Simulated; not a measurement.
# Zn6P4, a composed functional: a self-consistent calculation at fixed positions

Program: an electronic-structure code (development build), plane waves with its own PAW datasets. The cell is a known structure type with other elements put in, then strained and with its atoms displaced. It was generated, and needn't be a real material.

## Input

Lengths are in Å, energies in eV and positions fractional. Keys for the starting density, mixing and convergence are left out.

```yaml
crystal:
  lattice:
    - [5.904767, -0.000582, -0.0918]
    - [-0.000582, 5.512049, 0.048928]
    - [-0.0918, 0.048928, 5.463487]
  atoms:
    - { symbol: Zn, position: [0.990429, 0.501389, 0.50078] }
    - { symbol: Zn, position: [0.995643, 0.502678, 0.99305] }
    - { symbol: Zn, position: [0.50658, 0.998723, 0.508617] }
    - { symbol: Zn, position: [0.998835, 0.006699, 0.498292] }
    - { symbol: Zn, position: [0.494529, 0.007699, 0.998934] }
    - { symbol: Zn, position: [0.492955, 0.494788, 0.002649] }
    - { symbol: P, position: [0.253379, 0.247392, 0.262967] }
    - { symbol: P, position: [0.24913, 0.75183, 0.751648] }
    - { symbol: P, position: [0.749676, 0.744381, 0.25302] }
    - { symbol: P, position: [0.746529, 0.256177, 0.742057] }
kpoints:
  mp_grid: { grid: [3, 3, 4], shift: [0.5, 0.5, 0.0] }
magnetization:
  spin_polarized: false
scf:
  occupations: { method: fermi_dirac, width: 0.1328 }
  lower_state_search: "off"
hamiltonian:
  pseudopotentials: { kind: paw }
  xc: { exchange: r2scan, correlation: pbesol }
basis:
  ecutwfc: 500
```

## Result

- Free energy: -23031.2559 eV per cell, -2303.1256 eV per atom (its zero depends on the PAW datasets)
- Energy extrapolated to zero smearing: -23031.2253 eV per cell
- Valence electrons: 92
- k-points at the start of the run: 19
- Spin: not polarised

Electrons near each atom are the smooth valence density's integral over a sphere (radii in Å: Zn 1.40, P 1.39). The spheres may overlap, only waves up to 11 Å⁻¹ are summed, and the values aren't ionic charges.

| Atom | Electrons |
|---|---|
| Zn 1 | 11.44 |
| Zn 2 | 11.34 |
| Zn 3 | 11.41 |
| Zn 4 | 11.37 |
| Zn 5 | 11.36 |
| Zn 6 | 11.35 |
| P 7 | 4.75 |
| P 8 | 4.78 |
| P 9 | 4.77 |
| P 10 | 4.76 |

Long-wave Fourier components of the smooth valence density, as its integral over the cell times exp(-iG·r), in electrons:

| h k l | d, Å | Re | Im |
|---|---|---|---|
| 1 0 0 | 5.902 | -0.15 | 0.60 |
| 0 1 0 | 5.511 | -0.18 | -0.94 |
| 0 0 1 | 5.461 | -0.52 | 0.86 |
| 1 0 -1 | 4.075 | -19.0 | -1.49 |
| 1 1 0 | 4.029 | -19.0 | 0.10 |
| 1 -1 0 | 4.028 | -18.9 | -1.27 |
| 1 0 1 | 3.945 | -18.8 | -1.56 |
| 0 1 1 | 3.914 | -18.8 | 0.12 |
| 0 1 -1 | 3.845 | -18.6 | -0.17 |
| 1 -1 -1 | 3.297 | -0.12 | 8.81 |
| 1 1 -1 | 3.256 | 0.12 | -6.27 |
| 1 1 1 | 3.228 | 0.07 | 8.46 |
| 1 -1 1 | 3.188 | -0.11 | -10.7 |
| 2 0 0 | 2.951 | 42.8 | 2.21 |

This state isn't known to be the ground state.
